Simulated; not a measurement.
# Y2Tl2, PBE: a self-consistent calculation at fixed positions

Program: an electronic-structure code (development build), plane waves with its own PAW datasets. The cell is strained, with displaced atoms. It was generated, and needn't be a real material.

## Input

Lengths are in Å, energies in eV and positions fractional. Keys for the starting density, mixing and convergence are left out.

```yaml
crystal:
  lattice:
    - [7.824042, -0.168126, 0.122856]
    - [-0.084063, 3.850495, -0.005976]
    - [0.061428, -0.005976, 3.797528]
  atoms:
    - { symbol: "Y", position: [0.242354, 0.541083, 0.535728] }
    - { symbol: "Y", position: [0.752542, 0.486058, 0.495594] }
    - { symbol: Tl, position: [0.963175, 0.992288, 0.966689] }
    - { symbol: Tl, position: [0.511291, 0.982295, 0.97158] }
kpoints:
  mp_grid: { grid: [3, 5, 5], shift: [0.5, 0.0, 0.0] }
magnetization:
  spin_polarized: false
scf:
  occupations: { method: cold, width: 0.1131 }
  lower_state_search: "off"
hamiltonian:
  pseudopotentials: { kind: paw }
  xc: pbe
basis:
  ecutwfc: 420
```

## Result

- Free energy: -30586.8753 eV per cell, -7646.7188 eV per atom (its zero depends on the PAW datasets)
- Energy extrapolated to zero smearing: -30586.8774 eV per cell
- Valence electrons: 48
- k-points at the start of the run: 38
- Spin: not polarised

Electrons near each atom are the smooth valence density's integral over a sphere (radii in Å: Y 1.40, Tl 1.40). The spheres may overlap, only waves up to 11 Å⁻¹ are summed, and the values aren't ionic charges.

| Atom | Electrons |
|---|---|
| Y 1 | 8.76 |
| Y 2 | 8.85 |
| Tl 3 | 11.41 |
| Tl 4 | 11.38 |

Long-wave Fourier components of the smooth valence density, as its integral over the cell times exp(-iG·r), in electrons:

| h k l | d, Å | Re | Im |
|---|---|---|---|
| 1 0 0 | 7.816 | 0.33 | 3.54 |
| 2 0 0 | 3.908 | 3.15 | 2.27 |
| 0 1 0 | 3.848 | 4.29 | 2.51 |
| 0 0 1 | 3.796 | 3.95 | 4.62 |
| 1 -1 0 | 3.513 | -2.51 | 2.63 |
| 1 0 1 | 3.458 | 0.42 | 2.39 |
| 1 1 0 | 3.394 | 1.38 | 1.67 |
| 1 0 -1 | 3.373 | -1.61 | 1.82 |
| 2 -1 0 | 2.803 | 21.2 | 2.04 |
| 2 0 1 | 2.767 | 20.5 | 3.53 |
| 0 1 -1 | 2.705 | 21.2 | -1.26 |
| 0 1 1 | 2.700 | 20.2 | 1.69 |
| 2 1 0 | 2.684 | 20.2 | 2.28 |
| 2 0 -1 | 2.681 | 20.3 | 0.76 |

This state isn't known to be the ground state.
